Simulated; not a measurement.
# Ga2Ba2Ge2H2, PBE: a self-consistent calculation at fixed positions

Program: an electronic-structure code (development build), plane waves with its own PAW datasets. The cell is disordered. It was generated, and needn't be a real material.

## Input

Lengths are in Å, energies in eV and positions fractional. Keys for the starting density, mixing and convergence are left out.

```yaml
crystal:
  lattice:
    - [5.448493, -1.351079, -1.210006]
    - [-0.132455, 6.834361, 0.269743]
    - [0.168466, -0.951229, 4.847388]
  atoms:
    - { symbol: Ga, position: [0.244285, 0.030711, 0.031025] }
    - { symbol: Ga, position: [0.884977, 0.201066, 0.164659] }
    - { symbol: Ba, position: [0.571663, 0.953543, 0.565829] }
    - { symbol: Ba, position: [0.814218, 0.525442, 0.772973] }
    - { symbol: Ge, position: [0.008464, 0.818043, 0.358129] }
    - { symbol: Ge, position: [0.26552, 0.478019, 0.474322] }
    - { symbol: H, position: [0.471858, 0.571281, 0.126302] }
    - { symbol: H, position: [0.527076, 0.748094, 0.977785] }
kpoints:
  mp_grid: { grid: [4, 3, 4], shift: [0.0, 0.0, 0.5] }
magnetization:
  spin_polarized: false
scf:
  occupations: { method: fermi_dirac }
  lower_state_search: "off"
hamiltonian:
  pseudopotentials: { kind: paw }
  xc: pbe
basis:
  ecutwfc: 420
```

## Result

- Free energy: -28085.6402 eV per cell, -3510.7050 eV per atom (its zero depends on the PAW datasets)
- Energy extrapolated to zero smearing: -28085.5674 eV per cell
- Valence electrons: 76
- k-points at the start of the run: 24
- Spin: not polarised

Electrons near each atom are the smooth valence density's integral over a sphere (radii in Å: Ga 1.40, Ba 1.40, Ge 1.40, H 0.66). The spheres may overlap, only waves up to 11 Å⁻¹ are summed, and the values aren't ionic charges.

| Atom | Electrons |
|---|---|
| Ga 1 | 11.81 |
| Ga 2 | 11.90 |
| Ba 3 | 7.51 |
| Ba 4 | 7.47 |
| Ge 5 | 12.83 |
| Ge 6 | 12.72 |
| H 7 | 0.51 |
| H 8 | 0.56 |

Long-wave Fourier components of the smooth valence density, as its integral over the cell times exp(-iG·r), in electrons:

| h k l | d, Å | Re | Im |
|---|---|---|---|
| 0 1 0 | 6.474 | 6.84 | 1.12 |
| 1 0 0 | 5.454 | 14.7 | -7.43 |
| 1 -1 0 | 4.927 | -0.14 | -0.61 |
| 0 0 1 | 4.806 | -6.04 | -14.6 |
| 0 1 -1 | 4.282 | 16.5 | -3.11 |
| 1 0 -1 | 3.973 | 5.53 | 17.9 |
| 1 1 0 | 3.682 | 4.99 | 0.94 |
| 0 1 1 | 3.540 | 11.3 | -19.7 |
| 1 -1 -1 | 3.459 | -4.36 | -7.76 |
| 1 -1 1 | 3.422 | 1.53 | -13.7 |
| 1 0 1 | 3.325 | -2.06 | -10.2 |
| 1 1 -1 | 3.317 | -1.88 | -14.8 |
| 0 2 0 | 3.237 | 10.7 | 1.72 |
| 1 -2 0 | 3.219 | -17.5 | -19.7 |

This state isn't known to be the ground state.
